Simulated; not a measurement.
# Pb2Mg4, r2SCAN: a self-consistent calculation at fixed positions

Program: an electronic-structure code (development build), plane waves with its own PAW datasets. The cell is strained, with displaced atoms. It was generated, and needn't be a real material.

## Input

Lengths are in Å, energies in eV and positions fractional. Keys for the starting density, mixing and convergence are left out.

```yaml
crystal:
  lattice:
    - [-7.016885, 3.408566, 3.512228]
    - [3.578989, 0.030402, 3.622919]
    - [3.569497, 3.490779, 0.039895]
  atoms:
    - { symbol: Pb, position: [0.997474, 0.023122, 0.973811] }
    - { symbol: Pb, position: [0.492, 0.491787, 0.487653] }
    - { symbol: Mg, position: [0.138854, 0.413061, 0.342607] }
    - { symbol: Mg, position: [0.630351, 0.864518, 0.880492] }
    - { symbol: Mg, position: [0.380148, 0.128338, 0.109916] }
    - { symbol: Mg, position: [0.863533, 0.604813, 0.618605] }
kpoints:
  mp_grid: { grid: [3, 4, 4], shift: [0.5, 0.0, 0.5] }
magnetization:
  spin_polarized: false
scf:
  occupations: { method: fermi_dirac }
  lower_state_search: "off"
hamiltonian:
  pseudopotentials: { kind: paw }
  xc: r2scan
basis:
  ecutwfc: 500
```

## Result

- Free energy: -31548.1452 eV per cell, -5258.0242 eV per atom (its zero depends on the PAW datasets)
- Energy extrapolated to zero smearing: -31548.1365 eV per cell
- Valence electrons: 68
- k-points at the start of the run: 24
- Spin: not polarised

Electrons near each atom are the smooth valence density's integral over a sphere (radii in Å: Pb 1.40, Mg 1.40). The spheres may overlap, only waves up to 11 Å⁻¹ are summed, and the values aren't ionic charges.

| Atom | Electrons |
|---|---|
| Pb 1 | 12.20 |
| Pb 2 | 12.24 |
| Mg 3 | 8.74 |
| Mg 4 | 8.73 |
| Mg 5 | 8.73 |
| Mg 6 | 8.73 |

Long-wave Fourier components of the smooth valence density, as the integral over the cell of the density times exp(-iG·r), in electrons:

| h k l | d, Å | Re | Im |
|---|---|---|---|
| 1 0 0 | 8.052 | -1.02 | -0.09 |
| 0 1 0 | 4.322 | -2.46 | -1.01 |
| 1 -1 -1 | 4.310 | 0.03 | 0.64 |
| 0 0 1 | 4.206 | 1.61 | -0.04 |
| 0 1 1 | 4.127 | 21.7 | 1.59 |
| 1 -1 0 | 4.078 | 18.6 | 1.45 |
| 1 0 -1 | 4.066 | 21.0 | -1.98 |
| 2 0 0 | 4.026 | 16.9 | 1.34 |
| 1 1 0 | 3.585 | -11.9 | 0.84 |
| 2 -1 -1 | 3.540 | -12.2 | 2.86 |
| 1 0 1 | 3.462 | -12.6 | 1.00 |
| 1 1 1 | 3.253 | 1.55 | -0.68 |
| 2 0 -1 | 3.240 | 2.69 | -2.03 |
| 2 -1 0 | 3.202 | -0.83 | 2.38 |

This state isn't known to be the ground state.
